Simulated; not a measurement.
# As4B4Y2, a composed functional: a self-consistent calculation at fixed positions

Program: an electronic-structure code (development build), plane waves with its own PAW datasets. The cell is a known structure type with other elements put in, then strained and with its atoms displaced. It was generated, and needn't be a real material.

## Input

Lengths are in Å, energies in eV and positions fractional. Keys for the starting density, mixing and convergence are left out.

```yaml
crystal:
  lattice:
    - [-0.048641, 4.798426, 3.277208]
    - [0.048138, -4.720152, 3.151352]
    - [5.979639, -0.09582, -3.214754]
  atoms:
    - { symbol: As, position: [0.717483, 0.531043, 0.01644] }
    - { symbol: As, position: [0.936795, 0.707307, 0.450549] }
    - { symbol: As, position: [0.290244, 0.505493, 0.993031] }
    - { symbol: As, position: [0.991335, 0.254885, 0.502014] }
    - { symbol: B, position: [0.677897, 0.77905, 0.242746] }
    - { symbol: B, position: [0.081594, 0.481522, 0.238729] }
    - { symbol: B, position: [0.271731, 0.152773, 0.735937] }
    - { symbol: B, position: [0.984065, 0.542109, 0.781633] }
    - { symbol: "Y", position: [0.370817, 0.115839, 0.280543] }
    - { symbol: "Y", position: [0.57095, 0.841146, 0.721899] }
kpoints:
  mp_grid: { grid: [2, 2, 2], shift: [0, 0, 0] }
magnetization:
  spin_polarized: false
scf:
  occupations: { method: fermi_dirac }
hamiltonian:
  pseudopotentials: { kind: paw }
  xc:
    exchange: pbe
    correlation: pbe
    exx: { coeff: 0.257, omega: 0.305 }
basis:
  ecutwfc: 420
```

## Result

The hybrid ran on the mesh above. Its free energy and density were then corrected to a 4×4×3 mesh, by adding the change that a PBE run showed between the two meshes.

- Free energy: -27747.2960 eV per cell, -2774.7296 eV per atom (its zero depends on the PAW datasets)
- Valence electrons: 94
- k-points at the start of the run: 8
- Spin: not polarised

Electrons near each atom are the smooth valence density's integral over a sphere (radii in Å: As 1.40, B 1.15, Y 1.40). The spheres may overlap, only waves up to 11 Å⁻¹ are summed, and the values aren't ionic charges.

| Atom | Electrons |
|---|---|
| As 1 | 14.42 |
| As 2 | 14.34 |
| As 3 | 14.52 |
| As 4 | 14.14 |
| B 5 | 3.05 |
| B 6 | 2.46 |
| B 7 | 2.49 |
| B 8 | 2.54 |
| Y 9 | 8.64 |
| Y 10 | 8.64 |

Long-wave Fourier components of the smooth valence density, as its integral over the cell times exp(-iG·r), in electrons:

| h k l | d, Å | Re | Im |
|---|---|---|---|
| 0 0 1 | 5.979 | -2.10 | -4.68 |
| 1 0 -1 | 4.934 | -23.9 | -0.44 |
| 1 0 0 | 4.894 | 8.98 | 2.31 |
| 0 1 0 | 4.838 | -21.3 | 4.50 |
| 0 1 -1 | 4.798 | -19.6 | 2.91 |
| 1 -1 0 | 4.758 | 6.41 | 0.98 |
| 1 -1 -1 | 3.759 | 19.7 | 2.06 |
| 1 -1 1 | 3.688 | -7.20 | -1.49 |
| 1 0 -2 | 3.221 | 17.4 | -0.36 |
| 1 1 -1 | 3.213 | 6.32 | 0.04 |
| 0 1 1 | 3.195 | -21.9 | 4.34 |
| 1 0 1 | 3.188 | -23.7 | -7.06 |
| 0 1 -2 | 3.161 | -24.7 | -0.90 |
| 0 0 2 | 2.989 | 23.0 | 4.54 |

This state isn't known to be the ground state.
